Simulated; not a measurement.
# O4Mo2, r2SCAN with spin-orbit coupling: a self-consistent calculation at fixed positions

Program: an electronic-structure code (development build), plane waves with its own PAW datasets. The cell matches entry 1533435 of the Crystallography Open Database, at 0.985 times its volume per atom.

## Input

Lengths are in Å, energies in eV and positions fractional. Keys for the starting density, mixing and convergence are left out.

```yaml
crystal:
  lattice:
    - [4.822091, 0.0, 0.0]
    - [0.0, 4.822091, 0.0]
    - [0.0, 0.0, 2.798967]
  atoms:
    - { symbol: O, position: [0.3018, 0.3018, 0.0] }
    - { symbol: O, position: [0.1982, 0.8018, 0.5] }
    - { symbol: O, position: [0.6982, 0.6982, 0.0] }
    - { symbol: O, position: [0.8018, 0.1982, 0.5] }
    - { symbol: Mo, position: [0.0, 0.0, 0.0], spin: 2, spin_axis: [0.0, 0.0, 1.0] }
    - { symbol: Mo, position: [0.5, 0.5, 0.5], spin: -2, spin_axis: [0.0, 0.0, 1.0] }
kpoints:
  mp_grid: { grid: [4, 4, 6], shift: [0.0, 0.0, 0.5] }
magnetization:
  noncollinear: true
  spin_orbit: true
scf:
  occupations: { method: fermi_dirac }
hamiltonian:
  pseudopotentials: { kind: paw_fr }
  xc: r2scan
basis:
  ecutwfc: 500
```

## Result

- Free energy: -12199.0438 eV per cell, -2033.1740 eV per atom (its zero depends on the PAW datasets)
- Energy extrapolated to zero smearing: -12198.9908 eV per cell
- Valence electrons: 52
- k-points at the start of the run: 18
- Spin: spinor wavefunctions
- Total spin moment of the cell: about (0.0, 0.0, 0.0) μB

Electrons near each atom are the smooth valence density's integral over a sphere (radii in Å: O 0.95, Mo 1.40). The spheres may overlap, only waves up to 11 Å⁻¹ are summed, and the values aren't ionic charges. The spin moments are the program's own, under a smooth weight round each atom that overlaps its neighbours', so an atom can show some of a neighbour's spin and they needn't add up to the total.

| Atom | Electrons | Spin moment (x, y, z), μB |
|---|---|---|
| O 1 | 5.86 | 0.00, 0.00, -0.06 |
| O 2 | 5.86 | 0.00, 0.00, 0.06 |
| O 3 | 5.86 | 0.00, 0.00, -0.06 |
| O 4 | 5.86 | 0.00, 0.00, 0.06 |
| Mo 5 | 13.46 | 0.00, 0.00, 0.63 |
| Mo 6 | 13.46 | 0.00, 0.00, -0.63 |

Long-wave Fourier components of the smooth valence density, as its integral over the cell times exp(-iG·r), in electrons:

| h k l | d, Å | Re | Im |
|---|---|---|---|
| 1 1 0 | 3.410 | 18.9 | 0.00 |
| 1 -1 0 | 3.410 | 18.9 | 0.00 |
| 0 1 1 | 2.421 | 6.96 | 0.00 |
| 0 1 -1 | 2.421 | 6.96 | 0.00 |
| 1 0 1 | 2.421 | 6.96 | 0.00 |
| 1 0 -1 | 2.421 | 6.96 | 0.00 |
| 0 2 0 | 2.411 | -0.15 | 0.00 |
| 2 0 0 | 2.411 | -0.15 | 0.00 |
| 1 1 1 | 2.163 | -12.0 | 0.00 |
| 1 1 -1 | 2.163 | -12.0 | 0.00 |
| 1 -1 1 | 2.163 | 12.0 | 0.00 |
| 1 -1 -1 | 2.163 | 12.0 | 0.00 |
| 1 2 0 | 2.156 | 7.76 | 0.00 |
| 1 -2 0 | 2.156 | -7.76 | 0.00 |

This state isn't known to be the ground state.
